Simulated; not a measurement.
# Yb4In2Ge4, PBE: a self-consistent calculation at fixed positions

Program: an electronic-structure code (development build), plane waves with its own PAW datasets. The cell is strained, with displaced atoms. It was generated, and needn't be a real material.

## Input

Lengths are in Å, energies in eV and positions fractional. Keys for the starting density, mixing and convergence are left out.

```yaml
crystal:
  lattice:
    - [7.279126, -0.218472, -0.106794]
    - [-0.218472, 7.108357, -0.114772]
    - [-0.063831, -0.0686, 4.47221]
  atoms:
    - { symbol: Yb, position: [0.182685, 0.681447, 0.473548] }
    - { symbol: Yb, position: [0.327568, 0.184251, 0.502449] }
    - { symbol: Yb, position: [0.82202, 0.315426, 0.502304] }
    - { symbol: Yb, position: [0.685139, 0.816901, 0.482685] }
    - { symbol: In, position: [0.981696, 0.009332, 0.985296] }
    - { symbol: In, position: [0.503323, 0.509113, 0.002873] }
    - { symbol: Ge, position: [0.397538, 0.869689, 0.979937] }
    - { symbol: Ge, position: [0.126459, 0.35697, 0.01309] }
    - { symbol: Ge, position: [0.622674, 0.134857, 0.999735] }
    - { symbol: Ge, position: [0.878401, 0.633329, 0.99869] }
kpoints:
  mp_grid: { grid: [3, 3, 4], shift: [0.5, 0.5, 0.0] }
magnetization:
  spin_polarized: false
scf:
  occupations: { method: fermi_dirac }
  lower_state_search: "off"
hamiltonian:
  pseudopotentials: { kind: paw }
  xc: pbe
basis:
  ecutwfc: 420
```

## Result

- Free energy: -83561.0193 eV per cell, -8356.1019 eV per atom (its zero depends on the PAW datasets)
- Energy extrapolated to zero smearing: -83560.7881 eV per cell
- Valence electrons: 178
- k-points at the start of the run: 19
- Spin: not polarised

Electrons near each atom are the smooth valence density's integral over a sphere (radii in Å: Yb 1.40, In 1.40, Ge 1.40). The spheres may overlap, only waves up to 11 Å⁻¹ are summed, and the values aren't ionic charges.

| Atom | Electrons |
|---|---|
| Yb 1 | 22.02 |
| Yb 2 | 22.04 |
| Yb 3 | 22.07 |
| Yb 4 | 22.06 |
| In 5 | 11.54 |
| In 6 | 11.48 |
| Ge 7 | 13.05 |
| Ge 8 | 12.99 |
| Ge 9 | 13.09 |
| Ge 10 | 12.97 |

Long-wave Fourier components of the smooth valence density, as its integral over the cell times exp(-iG·r), in electrons:

| h k l | d, Å | Re | Im |
|---|---|---|---|
| 1 0 0 | 7.266 | -1.69 | 3.05 |
| 0 1 0 | 7.096 | 0.53 | -1.01 |
| 1 -1 0 | 5.240 | -15.8 | 3.38 |
| 1 1 0 | 4.928 | -18.0 | 1.10 |
| 0 0 1 | 4.469 | -12.5 | -3.47 |
| 1 0 -1 | 3.859 | 0.20 | 2.73 |
| 0 1 -1 | 3.839 | -2.85 | -3.09 |
| 1 0 1 | 3.756 | -1.63 | 0.38 |
| 0 1 1 | 3.727 | 4.02 | 2.76 |
| 2 0 0 | 3.633 | -25.0 | 3.72 |
| 0 2 0 | 3.548 | -36.4 | -2.44 |
| 1 -1 1 | 3.404 | 12.1 | 3.40 |
| 1 -1 -1 | 3.396 | 7.58 | 1.92 |
| 1 1 -1 | 3.384 | 4.07 | -2.74 |

This state isn't known to be the ground state.
